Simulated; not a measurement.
# TiCrS2, a composed functional: a self-consistent calculation at fixed positions

Program: an electronic-structure code (development build), plane waves with its own PAW datasets. The cell is a known structure type with other elements put in, at an estimated volume. It was generated, and needn't be a real material.

## Input

Lengths are in Å, energies in eV and positions fractional. Keys for the starting density, mixing and convergence are left out.

```yaml
crystal:
  lattice:
    - [1.74887463, 3.02913663, 0.0]
    - [-1.74887463, 3.02913663, 0.0]
    - [0.0, -2.01942408, 6.24990986]
  atoms:
    - { symbol: Ti, position: [0.1475, 0.1475, 0.4425], spin: 1.0 }
    - { symbol: Cr, position: [0.0, 0.0, 0.0], spin: 3.0 }
    - { symbol: S, position: [0.2661, 0.2661, 0.7983], spin: 0.0 }
    - { symbol: S, position: [0.7417, 0.7417, 0.2251], spin: 0.0 }
kpoints:
  mp_grid: { grid: [4, 4, 2], shift: [0, 0, 0] }
magnetization:
  spin_polarized: true
scf:
  occupations: { method: fermi_dirac }
hamiltonian:
  pseudopotentials: { kind: paw }
  xc: { exchange: pbe, correlation: pbe, exx: { coeff: 0.161 } }
basis:
  ecutwfc: 420
```

## Result

The hybrid ran on the mesh above. Its free energy and density were then corrected to a 6×6×3 mesh, by adding the change that a PBE run showed between the two meshes.

- Free energy: -7684.5817 eV per cell, -1921.1454 eV per atom (its zero depends on the PAW datasets)
- Valence electrons: 38
- k-points at the start of the run: 14
- Spin: collinear
- Total spin moment of the cell: about 4.3 μB

Electrons near each atom are the smooth valence density's integral over a sphere (radii in Å: Ti 1.40, Cr 1.40, S 1.32). The spheres may overlap, only waves up to 11 Å⁻¹ are summed, and the values aren't ionic charges. The spin moments are the program's own, from other spheres that don't overlap.

| Atom | Electrons | Spin moment, μB |
|---|---|---|
| Ti 1 | 11.09 | 0.31 |
| Cr 2 | 13.51 | 3.11 |
| S 3 | 5.64 | -0.05 |
| S 4 | 5.66 | -0.05 |

Long-wave Fourier components of the smooth valence density, as its integral over the cell times exp(-iG·r), in electrons:

| h k l | d, Å | Re | Im |
|---|---|---|---|
| 0 0 1 | 6.250 | 5.02 | -3.81 |
| 0 0 2 | 3.125 | 10.1 | 5.74 |
| 1 0 0 | 2.990 | 13.3 | -5.84 |
| 0 1 0 | 2.990 | 13.3 | -5.84 |
| 1 1 -1 | 2.990 | 13.3 | 5.84 |
| 1 0 -1 | 2.882 | 2.39 | 6.55 |
| 0 1 -1 | 2.882 | 2.39 | 6.55 |
| 1 1 0 | 2.882 | 2.39 | -6.56 |
| 1 1 -2 | 2.544 | 6.64 | -3.00 |
| 1 0 1 | 2.544 | 6.64 | 3.01 |
| 0 1 1 | 2.544 | 6.64 | 3.01 |
| 1 0 -2 | 2.356 | 6.23 | -5.90 |
| 0 1 -2 | 2.356 | 6.23 | -5.90 |
| 1 1 1 | 2.356 | 6.23 | 5.93 |

This state isn't known to be the ground state.
